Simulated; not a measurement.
# O6La2Mn, PBE: a self-consistent calculation at fixed positions

Program: an electronic-structure code (development build), plane waves with its own PAW datasets. The cell is a known structure type with other elements put in, at an estimated volume. It was generated, and needn't be a real material.

## Input

Lengths are in Å, energies in eV and positions fractional. Keys for the starting density, mixing and convergence are left out.

```yaml
crystal:
  lattice:
    - [0.0, 4.115735, 0.0]
    - [4.115735, 0.0, 0.0]
    - [2.057867, 2.057867, -8.047273]
  atoms:
    - { symbol: O, position: [0.31, 0.31, 0.88] }
    - { symbol: O, position: [0.69, 0.19, 0.12] }
    - { symbol: O, position: [0.81, 0.81, 0.88] }
    - { symbol: O, position: [0.19, 0.69, 0.12] }
    - { symbol: O, position: [0.75, 0.25, 0.5] }
    - { symbol: O, position: [0.25, 0.75, 0.5] }
    - { symbol: La, position: [0.174, 0.174, 0.652] }
    - { symbol: La, position: [0.826, 0.826, 0.348] }
    - { symbol: Mn, position: [0.5, 0.5, 0.0] }
kpoints:
  mp_grid: { grid: [5, 5, 3], shift: [0.5, 0.5, 0.0] }
magnetization:
  spin_polarized: true
scf:
  occupations: { method: fermi_dirac }
hamiltonian:
  pseudopotentials: { kind: paw }
  xc: pbe
basis:
  ecutwfc: 420
```

## Result

- Free energy: -19810.7677 eV per cell, -2201.1964 eV per atom (its zero depends on the PAW datasets)
- Energy extrapolated to zero smearing: -19810.7183 eV per cell
- Valence electrons: 73
- k-points at the start of the run: 24
- Spin: collinear
- Total spin moment of the cell: about 1.0 μB

Electrons near each atom are the smooth valence density's integral over a sphere (radii in Å: O 0.95, La 1.40, Mn 1.40). The spheres may overlap, only waves up to 11 Å⁻¹ are summed, and the values aren't ionic charges. The spin moments are the program's own, from other spheres that don't overlap.

| Atom | Electrons | Spin moment, μB |
|---|---|---|
| O 1 | 5.59 | 0.00 |
| O 2 | 5.59 | 0.00 |
| O 3 | 5.59 | 0.00 |
| O 4 | 5.59 | 0.00 |
| O 5 | 5.70 | -0.01 |
| O 6 | 5.70 | -0.01 |
| La 7 | 8.33 | 0.00 |
| La 8 | 8.33 | 0.00 |
| Mn 9 | 16.43 | 0.84 |

Long-wave Fourier components of the smooth valence density, as its integral over the cell times exp(-iG·r), in electrons:

| h k l | d, Å | Re | Im |
|---|---|---|---|
| 0 0 1 | 8.047 | 8.46 | 0.00 |
| 0 0 2 | 4.024 | 19.7 | 0.00 |
| 0 1 0 | 3.987 | -6.19 | 0.00 |
| 0 1 1 | 3.987 | -6.19 | 0.00 |
| 1 0 0 | 3.987 | -6.19 | 0.00 |
| 1 0 1 | 3.987 | -6.19 | 0.00 |
| 0 1 -1 | 3.265 | -19.8 | 0.00 |
| 1 0 -1 | 3.265 | -19.8 | 0.00 |
| 0 1 2 | 3.265 | -19.8 | 0.00 |
| 1 0 2 | 3.265 | -19.8 | 0.00 |
| 1 1 1 | 2.910 | 8.67 | 0.00 |
| 1 -1 0 | 2.910 | 8.67 | 0.00 |
| 1 1 2 | 2.737 | 14.1 | -11.5 |
| 1 1 0 | 2.737 | 14.1 | 11.5 |

This state isn't known to be the ground state.
